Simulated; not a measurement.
# Te4K4Na4, a composed functional: a self-consistent calculation at fixed positions

Program: an electronic-structure code (development build), plane waves with its own PAW datasets. The cell is a known structure type with other elements put in, at an estimated volume, with no exact symmetry. It was generated, and needn't be a real material.

## Input

Lengths are in Å, energies in eV and positions fractional. Keys for the starting density, mixing and convergence are left out.

```yaml
crystal:
  lattice:
    - [8.53653018, 0.02673833, 0.05904619]
    - [0.01611034, 5.11690674, -0.0501588]
    - [0.06420085, -0.09051832, 9.12792599]
  atoms:
    - { symbol: Te, position: [0.296156, 0.268861, 0.918805] }
    - { symbol: Te, position: [0.222866, 0.748613, 0.388259] }
    - { symbol: Te, position: [0.777025, 0.258509, 0.596688] }
    - { symbol: Te, position: [0.720693, 0.67959, 0.084399] }
    - { symbol: K, position: [0.023713, 0.226388, 0.18143] }
    - { symbol: K, position: [0.503049, 0.763246, 0.7146] }
    - { symbol: K, position: [0.498748, 0.256767, 0.31496] }
    - { symbol: K, position: [0.972068, 0.791745, 0.794737] }
    - { symbol: Na, position: [0.152665, 0.214701, 0.558851] }
    - { symbol: Na, position: [0.343151, 0.753102, 0.06233] }
    - { symbol: Na, position: [0.650398, 0.247372, 0.925906] }
    - { symbol: Na, position: [0.847684, 0.723183, 0.415904] }
kpoints:
  mp_grid: { grid: [2, 4, 2], shift: [0.5, 0.5, 0.0] }
magnetization:
  spin_polarized: false
scf:
  occupations: { method: fermi_dirac, width: 0.012 }
  lower_state_search: "off"
hamiltonian:
  pseudopotentials: { kind: paw }
  xc: { exchange: r2scan, correlation: pbe }
basis:
  ecutwfc: 500
```

## Result

- Free energy: -40116.9451 eV per cell, -3343.0788 eV per atom (its zero depends on the PAW datasets)
- Energy extrapolated to zero smearing: -40116.9451 eV per cell
- Valence electrons: 136
- k-points at the start of the run: 8
- Spin: not polarised

Electrons near each atom are the smooth valence density's integral over a sphere (radii in Å: Te 1.40, K 1.40, Na 1.40). The spheres may overlap, only waves up to 11 Å⁻¹ are summed, and the values aren't ionic charges.

| Atom | Electrons |
|---|---|
| Te 1 | 14.21 |
| Te 2 | 14.19 |
| Te 3 | 14.19 |
| Te 4 | 14.20 |
| K 5 | 7.84 |
| K 6 | 7.83 |
| K 7 | 7.83 |
| K 8 | 7.83 |
| Na 9 | 8.25 |
| Na 10 | 8.32 |
| Na 11 | 8.35 |
| Na 12 | 8.24 |

Long-wave Fourier components of the smooth valence density, as the integral over the cell of the density times exp(-iG·r), in electrons:

| h k l | d, Å | Re | Im |
|---|---|---|---|
| 0 0 1 | 9.126 | 3.15 | -1.17 |
| 1 0 0 | 8.536 | -2.09 | 0.49 |
| 1 0 1 | 6.278 | -22.2 | -2.68 |
| 1 0 -1 | 6.191 | -11.0 | 1.37 |
| 0 1 0 | 5.116 | -4.30 | -1.28 |
| 0 0 2 | 4.563 | 18.0 | 3.07 |
| 0 1 -1 | 4.501 | -19.9 | -3.98 |
| 0 1 1 | 4.426 | 10.5 | 4.91 |
| 1 1 0 | 4.401 | 3.34 | -4.99 |
| 1 -1 0 | 4.376 | 4.01 | -8.25 |
| 2 0 0 | 4.268 | -29.8 | 2.27 |
| 1 0 2 | 4.048 | 21.3 | -4.72 |
| 1 0 -2 | 4.001 | -23.8 | 3.10 |
| 1 -1 1 | 3.983 | 14.1 | 0.16 |

This state isn't known to be the ground state.
